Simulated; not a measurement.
# Sb4As2S4, r2SCAN: a self-consistent calculation at fixed positions

Program: an electronic-structure code (development build), plane waves with its own PAW datasets. The cell matches entry 9001702 of the Crystallography Open Database, at 0.963 times its volume per atom.

## Input

Lengths are in Å, energies in eV and positions fractional. Keys for the starting density, mixing and convergence are left out.

```yaml
crystal:
  lattice:
    - [5.30860566, 1.95504836, 0.0]
    - [5.30860566, -1.95504836, 0.0]
    - [5.2620282, 0.0, -11.15709899]
  atoms:
    - { symbol: Sb, position: [0.9548, 0.9548, 0.8245] }
    - { symbol: Sb, position: [0.0452, 0.0452, 0.1755] }
    - { symbol: Sb, position: [0.8119, 0.8119, 0.6021] }
    - { symbol: Sb, position: [0.1881, 0.1881, 0.3979] }
    - { symbol: As, position: [0.3942, 0.3942, 0.9844] }
    - { symbol: As, position: [0.6058, 0.6058, 0.0156] }
    - { symbol: S, position: [0.2114, 0.2114, 0.7624] }
    - { symbol: S, position: [0.7886, 0.7886, 0.2376] }
    - { symbol: S, position: [0.5937, 0.5937, 0.5916] }
    - { symbol: S, position: [0.4063, 0.4063, 0.4084] }
kpoints:
  mp_grid: { grid: [5, 5, 2], shift: [0.0, 0.0, 0.0] }
magnetization:
  spin_polarized: false
scf:
  occupations: { method: fermi_dirac }
  lower_state_search: "off"
hamiltonian:
  pseudopotentials: { kind: paw }
  xc: r2scan
basis:
  ecutwfc: 500
```

## Result

- Free energy: -39350.5956 eV per cell, -3935.0596 eV per atom (its zero depends on the PAW datasets)
- Energy extrapolated to zero smearing: -39350.5938 eV per cell
- Valence electrons: 114
- k-points at the start of the run: 18
- Spin: not polarised

Electrons near each atom are the smooth valence density's integral over a sphere (radii in Å: Sb 1.40, As 1.40, S 1.32). The spheres may overlap, only waves up to 11 Å⁻¹ are summed, and the values aren't ionic charges.

| Atom | Electrons |
|---|---|
| Sb 1 | 13.05 |
| Sb 2 | 13.05 |
| Sb 3 | 12.97 |
| Sb 4 | 12.97 |
| As 5 | 14.07 |
| As 6 | 14.07 |
| S 7 | 5.33 |
| S 8 | 5.33 |
| S 9 | 5.36 |
| S 10 | 5.36 |

Long-wave Fourier components of the smooth valence density, as its integral over the cell times exp(-iG·r), in electrons:

| h k l | d, Å | Re | Im |
|---|---|---|---|
| 0 0 1 | 11.157 | 10.2 | 0.00 |
| 0 0 2 | 5.579 | 12.5 | 0.00 |
| 1 1 1 | 5.309 | 10.2 | 0.00 |
| 1 1 0 | 4.801 | 4.84 | 0.00 |
| 1 1 2 | 4.786 | -7.61 | 0.00 |
| 1 1 -1 | 3.854 | 36.5 | 0.00 |
| 1 1 3 | 3.838 | -30.2 | 0.00 |
| 0 0 3 | 3.719 | 7.96 | 0.00 |
| 0 1 0 | 3.621 | 5.48 | 0.00 |
| 1 0 0 | 3.621 | 5.48 | 0.00 |
| 0 1 1 | 3.620 | -20.4 | 0.00 |
| 1 0 1 | 3.620 | -20.4 | 0.00 |
| 0 1 -1 | 3.292 | -0.03 | 0.00 |
| 1 0 -1 | 3.292 | -0.03 | 0.00 |

This state isn't known to be the ground state.
